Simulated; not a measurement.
# LiBC4N4, a composed functional: a self-consistent calculation at fixed positions

Program: an electronic-structure code (development build), plane waves with its own PAW datasets. The cell is strained, with displaced atoms. It was generated, and needn't be a real material.

## Input

Lengths are in Å, energies in eV and positions fractional. Keys for the starting density, mixing and convergence are left out.

```yaml
crystal:
  lattice:
    - [5.751449, 0.016697, 0.08741]
    - [0.016697, 5.445415, 0.017078]
    - [0.08741, 0.017078, 5.69802]
  atoms:
    - { symbol: Li, position: [0.501847, 0.493719, 0.506719] }
    - { symbol: B, position: [0.009397, 0.003199, 0.013732] }
    - { symbol: C, position: [0.832343, 0.152826, 0.162521] }
    - { symbol: C, position: [0.159352, 0.156549, 0.850083] }
    - { symbol: C, position: [0.184963, 0.844242, 0.181017] }
    - { symbol: C, position: [0.816323, 0.828865, 0.830543] }
    - { symbol: "N", position: [0.699499, 0.301531, 0.285873] }
    - { symbol: "N", position: [0.275709, 0.275695, 0.704048] }
    - { symbol: "N", position: [0.283418, 0.684953, 0.290989] }
    - { symbol: "N", position: [0.704932, 0.696121, 0.707807] }
kpoints:
  mp_grid: { grid: [3, 4, 3], shift: [0.0, 0.0, 0.0] }
magnetization:
  spin_polarized: false
scf:
  occupations: { method: tetrahedron }
  lower_state_search: "off"
hamiltonian:
  pseudopotentials: { kind: paw }
  xc: { exchange: { rpbe: 0.47, rpw86: 0.53 }, correlation: lyp }
basis:
  ecutwfc: 420
```

## Result

- Free energy: -2928.7632 eV per cell, -292.8763 eV per atom (its zero depends on the PAW datasets)
- Valence electrons: 42
- k-points at the start of the run: 19
- Spin: not polarised

Electrons near each atom are the smooth valence density's integral over a sphere (radii in Å: Li 1.40, B 1.15, C 1.06, N 1.02). The spheres may overlap, only waves up to 11 Å⁻¹ are summed, and the values aren't ionic charges.

| Atom | Electrons |
|---|---|
| Li 1 | 3.31 |
| B 2 | 3.77 |
| C 3 | 4.27 |
| C 4 | 4.54 |
| C 5 | 4.48 |
| C 6 | 4.39 |
| N 7 | 4.93 |
| N 8 | 5.07 |
| N 9 | 5.12 |
| N 10 | 5.15 |

Long-wave Fourier components of the smooth valence density, as its integral over the cell times exp(-iG·r), in electrons:

| h k l | d, Å | Re | Im |
|---|---|---|---|
| 1 0 0 | 5.749 | 1.60 | -0.27 |
| 0 0 1 | 5.696 | 1.88 | -0.42 |
| 0 1 0 | 5.445 | 1.46 | -0.27 |
| 1 0 1 | 4.110 | 7.06 | 0.29 |
| 1 0 -1 | 3.986 | 8.19 | 0.07 |
| 1 1 0 | 3.965 | 7.50 | -0.99 |
| 0 1 1 | 3.948 | 8.08 | -0.04 |
| 1 -1 0 | 3.942 | 8.37 | -0.12 |
| 0 1 -1 | 3.924 | 8.28 | -0.58 |
| 1 1 1 | 3.294 | 2.12 | -20.0 |
| 1 -1 1 | 3.267 | 0.53 | 19.0 |
| 1 -1 -1 | 3.217 | 0.50 | -18.0 |
| 1 1 -1 | 3.216 | -0.91 | 18.5 |
| 2 0 0 | 2.875 | -12.9 | -1.59 |

This state isn't known to be the ground state.
